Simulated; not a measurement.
# Al2, PBE: a self-consistent calculation at fixed positions

Program: an electronic-structure code (development build), plane waves with its own PAW datasets. The system is an isolated atom, molecule or cluster in a periodic box.

## Input

Lengths are in Å, energies in eV and positions fractional. Keys for the starting density, mixing and convergence are left out.

```yaml
crystal:
  lattice:
    - [9.872698, 0.0, 0.0]
    - [0.0, 12.592388, 0.0]
    - [0.0, 0.0, 8.774606]
  atoms:
    - { symbol: Al, position: [0.039079, 0.781445, 0.016959] }
    - { symbol: Al, position: [0.059924, 0.036941, 0.018367] }
kpoints:
  mp_grid: { grid: [1, 1, 1], shift: [0.0, 0.0, 0.0] }
magnetization:
  spin_polarized: false
scf:
  occupations: { method: fermi_dirac }
  lower_state_search: "off"
hamiltonian:
  pseudopotentials: { kind: paw }
  xc: pbe
basis:
  ecutwfc: 420
```

## Result

- Free energy: -1069.4112 eV per cell, -534.7056 eV per atom (its zero depends on the PAW datasets)
- Energy extrapolated to zero smearing: -1069.2550 eV per cell
- Valence electrons: 6
- k-points at the start of the run: 1
- Spin: not polarised

Electrons near each atom are the smooth valence density's integral over a sphere (radii in Å: Al 1.40). The spheres may overlap, only waves up to 11 Å⁻¹ are summed, and the values aren't ionic charges.

| Atom | Electrons |
|---|---|
| Al 1 | 1.56 |
| Al 2 | 1.56 |

Long-wave Fourier components of the smooth valence density, as its integral over the cell times exp(-iG·r), in electrons:

| h k l | d, Å | Re | Im |
|---|---|---|---|
| 0 1 0 | 12.592 | 3.07 | 1.97 |
| 1 0 0 | 9.873 | 4.85 | -1.56 |
| 0 0 1 | 8.775 | 4.88 | -0.54 |
| 1 1 0 | 7.769 | 2.78 | 0.74 |
| 1 -1 0 | 7.769 | 2.12 | -2.57 |
| 0 1 1 | 7.199 | 2.68 | 1.32 |
| 0 1 -1 | 7.199 | 2.34 | 1.90 |
| 1 0 1 | 6.559 | 3.82 | -1.71 |
| 1 0 -1 | 6.559 | 4.10 | -0.83 |
| 0 2 0 | 6.296 | -0.06 | -0.14 |
| 1 1 1 | 5.817 | 2.34 | 0.35 |
| 1 1 -1 | 5.817 | 2.23 | 0.87 |
| 1 -1 1 | 5.817 | 1.51 | -2.32 |
| 1 -1 -1 | 5.817 | 1.97 | -1.91 |

This state isn't known to be the ground state.
